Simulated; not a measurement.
# CrCaF6, r2SCAN +U: a self-consistent calculation at fixed positions

Program: an electronic-structure code (development build), plane waves with its own PAW datasets. The cell matches entry 1525280 of the Crystallography Open Database, at 0.991 times its volume per atom.

## Input

Lengths are in Å, energies in eV and positions fractional. Keys for the starting density, mixing and convergence are left out.

```yaml
crystal:
  lattice:
    - [2.66019614, 1.53586444, 4.70387088]
    - [-2.66019614, 1.53586444, 4.70387088]
    - [0.0, -3.07172888, 4.70387088]
  atoms:
    - { symbol: Cr, position: [0.0, 0.0, 0.0] }
    - { symbol: Ca, position: [0.5, 0.5, 0.5] }
    - { symbol: F, position: [0.22, 0.63, 0.925] }
    - { symbol: F, position: [0.925, 0.22, 0.63] }
    - { symbol: F, position: [0.63, 0.925, 0.22] }
    - { symbol: F, position: [0.78, 0.37, 0.075] }
    - { symbol: F, position: [0.075, 0.78, 0.37] }
    - { symbol: F, position: [0.37, 0.075, 0.78] }
kpoints:
  mp_grid: { grid: [4, 4, 4], shift: [0.0, 0.0, 0.0] }
magnetization:
  spin_polarized: true
scf:
  occupations: { method: fermi_dirac, width: 0.0845 }
hamiltonian:
  pseudopotentials: { kind: paw }
  xc: r2scan
  hubbard:
    projectors: all-electron-ortho-atomic
    sites: [{ species: Cr, l: d, u_eff: 4.19 }]
basis:
  ecutwfc: 500
```

## Result

- Free energy: -10068.7037 eV per cell, -1258.5880 eV per atom (its zero depends on the PAW datasets)
- Energy extrapolated to zero smearing: -10068.7037 eV per cell
- Valence electrons: 66
- k-points at the start of the run: 14
- Spin: collinear
- Total spin moment of the cell: about 2.0 μB

Electrons near each atom are the smooth valence density's integral over a sphere (radii in Å: Cr 1.40, Ca 1.40, F 0.96). The spheres may overlap, only waves up to 11 Å⁻¹ are summed, and the values aren't ionic charges. The spin moments are the program's own, from other spheres that don't overlap.

| Atom | Electrons | Spin moment, μB |
|---|---|---|
| Cr 1 | 14.21 | 1.80 |
| Ca 2 | 8.46 | 0.00 |
| F 3 | 6.73 | -0.02 |
| F 4 | 6.73 | -0.02 |
| F 5 | 6.73 | -0.02 |
| F 6 | 6.73 | -0.02 |
| F 7 | 6.73 | -0.02 |
| F 8 | 6.73 | -0.02 |

Eigenvalues of the Hubbard occupation matrices (spin up; spin down):

- Cr 1 3d: 0.27 0.35 0.35 0.97 0.97; 0.11 0.11 0.14 0.27 0.27

Long-wave Fourier components of the smooth valence density, as its integral over the cell times exp(-iG·r), in electrons:

| h k l | d, Å | Re | Im |
|---|---|---|---|
| 1 1 1 | 4.704 | 9.82 | 0.00 |
| 0 1 0 | 4.380 | 8.69 | 0.00 |
| 1 0 0 | 4.380 | 8.69 | 0.00 |
| 0 0 1 | 4.380 | 8.69 | 0.00 |
| 1 1 0 | 3.858 | 20.0 | 0.00 |
| 0 1 1 | 3.858 | 20.0 | 0.00 |
| 1 0 1 | 3.858 | 20.0 | 0.00 |
| 1 2 1 | 2.801 | 12.5 | 0.00 |
| 2 1 1 | 2.801 | 12.5 | 0.00 |
| 1 1 2 | 2.801 | 12.5 | 0.00 |
| 0 1 -1 | 2.660 | -0.98 | 0.00 |
| 1 0 -1 | 2.660 | -0.98 | 0.00 |
| 1 -1 0 | 2.660 | -0.98 | 0.00 |
| 2 2 1 | 2.407 | 0.16 | 0.00 |

This state isn't known to be the ground state.
